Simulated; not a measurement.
# S4CrInMn, r2SCAN +U: a self-consistent calculation at fixed positions

Program: an electronic-structure code (development build), plane waves with its own PAW datasets. The cell is a known structure type with other elements put in, at an estimated volume. It was generated, and needn't be a real material.

## Input

Lengths are in Å, energies in eV and positions fractional. Keys for the starting density, mixing and convergence are left out.

```yaml
crystal:
  lattice:
    - [3.79057176, 0.0, 0.0]
    - [-1.89528588, 3.2827321, 0.0]
    - [0.0, 0.0, 12.32056954]
  atoms:
    - { symbol: S, position: [0.0, 0.0, 0.342] }
    - { symbol: S, position: [0.3333, 0.6667, 0.102] }
    - { symbol: Cr, position: [0.3333, 0.6667, 0.286] }
    - { symbol: In, position: [0.3333, 0.6667, 0.804] }
    - { symbol: Mn, position: [0.0, 0.0, 0.537] }
    - { symbol: S, position: [0.6667, 0.3333, 0.923] }
    - { symbol: S, position: [0.3333, 0.6667, 0.611] }
kpoints:
  mp_grid: { grid: [6, 6, 2], shift: [0.0, 0.0, 0.5] }
magnetization:
  spin_polarized: true
scf:
  occupations: { method: gaussian, width: 0.299 }
hamiltonian:
  pseudopotentials: { kind: paw }
  xc: r2scan
  hubbard:
    projectors: all-electron-ortho-atomic
    sites:
      - { species: Cr, l: d, u_eff: 5.89 }
      - { species: Mn, l: d, u_eff: 4.4 }
basis:
  ecutwfc: 500
```

## Result

- Free energy: -16521.3190 eV per cell, -2360.1884 eV per atom (its zero depends on the PAW datasets)
- Energy extrapolated to zero smearing: -16521.2776 eV per cell
- Valence electrons: 66
- k-points at the start of the run: 21
- Spin: collinear
- Total spin moment of the cell: about -2.0 μB

Electrons near each atom are the smooth valence density's integral over a sphere (radii in Å: S 1.32, Cr 1.40, In 1.40, Mn 1.40). The spheres may overlap, only waves up to 11 Å⁻¹ are summed, and the values aren't ionic charges. The spin moments are the program's own, from other spheres that don't overlap.

| Atom | Electrons | Spin moment, μB |
|---|---|---|
| S 1 | 5.63 | -0.19 |
| S 2 | 5.06 | -0.71 |
| Cr 3 | 13.50 | 3.45 |
| In 4 | 11.45 | 0.01 |
| Mn 5 | 14.15 | -4.31 |
| S 6 | 5.15 | -0.04 |
| S 7 | 5.62 | -0.02 |

Long-wave Fourier components of the smooth valence density, as its integral over the cell times exp(-iG·r), in electrons:

| h k l | d, Å | Re | Im |
|---|---|---|---|
| 0 0 1 | 12.321 | -10.8 | -0.11 |
| 0 0 2 | 6.160 | -4.77 | 5.38 |
| 0 0 3 | 4.107 | -5.30 | 14.3 |
| 0 1 0 | 3.283 | 0.37 | 18.3 |
| 1 0 0 | 3.283 | 0.37 | -18.3 |
| 1 -1 0 | 3.283 | 0.36 | 18.2 |
| 0 1 1 | 3.172 | -10.6 | -1.55 |
| 0 1 -1 | 3.172 | -16.2 | -2.01 |
| 1 0 1 | 3.172 | -16.2 | 2.01 |
| 1 0 -1 | 3.172 | -10.6 | 1.55 |
| 1 -1 1 | 3.172 | -10.6 | -1.55 |
| 1 -1 -1 | 3.172 | -16.2 | -2.01 |
| 0 0 4 | 3.080 | 5.70 | -25.3 |
| 0 1 2 | 2.897 | 12.3 | -17.4 |

This state isn't known to be the ground state.
